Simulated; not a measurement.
# O6TiScB2, PBE: a self-consistent calculation at fixed positions

Program: an electronic-structure code (development build), plane waves with its own PAW datasets. The cell is a crystal's, with a point defect. It was generated, and needn't be a real material.

## Input

Lengths are in Å, energies in eV and positions fractional. Keys for the starting density, mixing and convergence are left out.

```yaml
crystal:
  lattice:
    - [2.357761, 4.074459, 0.038133]
    - [-2.247659, 4.010892, 0.023325]
    - [-0.020908, -2.65727, 5.094075]
  atoms:
    - { symbol: O, position: [0.939119, 0.244155, 0.745528] }
    - { symbol: O, position: [0.551087, 0.963393, 0.753155] }
    - { symbol: O, position: [0.241375, 0.557013, 0.766767] }
    - { symbol: O, position: [0.034525, 0.753461, 0.243746] }
    - { symbol: O, position: [0.466353, 0.042726, 0.254145] }
    - { symbol: O, position: [0.749503, 0.443826, 0.230753] }
    - { symbol: Ti, position: [0.008612, 0.997649, 0.999356] }
    - { symbol: Sc, position: [0.49596, 0.526059, 0.506182] }
    - { symbol: B, position: [0.237358, 0.253623, 0.744749] }
    - { symbol: B, position: [0.773568, 0.744102, 0.253177] }
kpoints:
  mp_grid: { grid: [5, 5, 4], shift: [0.0, 0.5, 0.0] }
magnetization:
  spin_polarized: false
scf:
  occupations: { method: fermi_dirac }
  lower_state_search: "off"
hamiltonian:
  pseudopotentials: { kind: paw }
  xc: pbe
total_charge: 2
basis:
  ecutwfc: 420
```

## Result

- Free energy: -8381.8360 eV per cell, -838.1836 eV per atom (its zero depends on the PAW datasets)
- Energy extrapolated to zero smearing: -8381.7492 eV per cell
- Valence electrons: 63
- k-points at the start of the run: 51
- Spin: not polarised

Electrons near each atom are the smooth valence density's integral over a sphere (radii in Å: O 0.95, Ti 1.40, Sc 1.40, B 1.15). The spheres may overlap, only waves up to 11 Å⁻¹ are summed, and the values aren't ionic charges.

| Atom | Electrons |
|---|---|
| O 1 | 5.78 |
| O 2 | 5.79 |
| O 3 | 5.84 |
| O 4 | 5.92 |
| O 5 | 5.74 |
| O 6 | 5.79 |
| Ti 7 | 11.03 |
| Sc 8 | 9.75 |
| B 9 | 5.00 |
| B 10 | 5.56 |

Long-wave Fourier components of the smooth valence density, as its integral over the cell times exp(-iG·r), in electrons:

| h k l | d, Å | Re | Im |
|---|---|---|---|
| 0 0 1 | 5.114 | 2.11 | 0.38 |
| 1 0 0 | 3.927 | 1.39 | 0.73 |
| 1 1 -1 | 3.894 | 1.23 | 0.00 |
| 0 1 0 | 3.831 | 1.46 | 1.18 |
| 1 1 0 | 3.598 | 8.65 | -0.08 |
| 1 0 -1 | 3.562 | 7.92 | -0.01 |
| 0 1 -1 | 3.512 | 6.91 | -0.56 |
| 1 0 1 | 2.802 | 18.4 | -0.34 |
| 1 1 -2 | 2.762 | 19.1 | -1.11 |
| 0 1 1 | 2.756 | 16.7 | -0.58 |
| 0 0 2 | 2.557 | -13.9 | -0.67 |
| 1 1 1 | 2.462 | 1.20 | 1.37 |
| 1 0 -2 | 2.431 | -1.28 | -1.10 |
| 0 1 -2 | 2.422 | 0.71 | 0.11 |

This state isn't known to be the ground state.
